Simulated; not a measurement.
# NaBiCs2Cl6, PBE: a self-consistent calculation at fixed positions

Program: an electronic-structure code (development build), plane waves with its own PAW datasets. The cell is strained, with displaced atoms. It was generated, and needn't be a real material.

## Input

Lengths are in Å, energies in eV and positions fractional. Keys for the starting density, mixing and convergence are left out.

```yaml
crystal:
  lattice:
    - [0.126299, 5.447283, 5.354148]
    - [5.55881, -0.041277, 5.521724]
    - [5.450078, 5.506127, 0.067455]
  atoms:
    - { symbol: Na, position: [0.973944, 0.027239, 0.996463] }
    - { symbol: Bi, position: [0.509716, 0.462966, 0.550566] }
    - { symbol: Cs, position: [0.28833, 0.235208, 0.228896] }
    - { symbol: Cs, position: [0.784746, 0.779285, 0.654994] }
    - { symbol: Cl, position: [0.754143, 0.225129, 0.285449] }
    - { symbol: Cl, position: [0.242591, 0.751738, 0.241468] }
    - { symbol: Cl, position: [0.287592, 0.71951, 0.775507] }
    - { symbol: Cl, position: [0.662469, 0.247181, 0.795543] }
    - { symbol: Cl, position: [0.299944, 0.264593, 0.753402] }
    - { symbol: Cl, position: [0.7344, 0.775555, 0.208337] }
kpoints:
  mp_grid: { grid: [3, 3, 3], shift: [0.0, 0.0, 0.0] }
magnetization:
  spin_polarized: false
scf:
  occupations: { method: fermi_dirac }
  lower_state_search: "off"
hamiltonian:
  pseudopotentials: { kind: paw }
  xc: pbe
basis:
  ecutwfc: 420
```

## Result

- Free energy: -31714.5272 eV per cell, -3171.4527 eV per atom (its zero depends on the PAW datasets)
- Energy extrapolated to zero smearing: -31714.5272 eV per cell
- Valence electrons: 84
- k-points at the start of the run: 14
- Spin: not polarised

Electrons near each atom are the smooth valence density's integral over a sphere (radii in Å: Na 1.40, Bi 1.40, Cs 1.40, Cl 1.28). The spheres may overlap, only waves up to 11 Å⁻¹ are summed, and the values aren't ionic charges.

| Atom | Electrons |
|---|---|
| Na 1 | 8.25 |
| Bi 2 | 13.04 |
| Cs 3 | 6.69 |
| Cs 4 | 6.69 |
| Cl 5 | 6.24 |
| Cl 6 | 6.20 |
| Cl 7 | 6.22 |
| Cl 8 | 6.44 |
| Cl 9 | 6.43 |
| Cl 10 | 6.21 |

Long-wave Fourier components of the smooth valence density, as the integral over the cell of the density times exp(-iG·r), in electrons:

| h k l | d, Å | Re | Im |
|---|---|---|---|
| 0 1 0 | 6.412 | -1.90 | -3.96 |
| 1 1 1 | 6.348 | -7.04 | 2.10 |
| 0 0 1 | 6.242 | -3.15 | 2.52 |
| 1 0 0 | 6.152 | -11.1 | 1.65 |
| 1 0 1 | 5.497 | 17.4 | -10.2 |
| 0 1 1 | 5.437 | 19.1 | -7.14 |
| 1 1 0 | 5.400 | 18.8 | 11.7 |
| 1 2 1 | 3.917 | 16.9 | 3.83 |
| 0 1 -1 | 3.888 | 13.7 | 4.98 |
| 1 1 2 | 3.873 | 13.7 | 2.20 |
| 1 -1 0 | 3.858 | 16.3 | -1.69 |
| 2 1 1 | 3.817 | 18.4 | -6.78 |
| 1 0 -1 | 3.751 | 13.0 | 3.65 |
| 1 -1 1 | 3.333 | -0.39 | 7.74 |

This state isn't known to be the ground state.
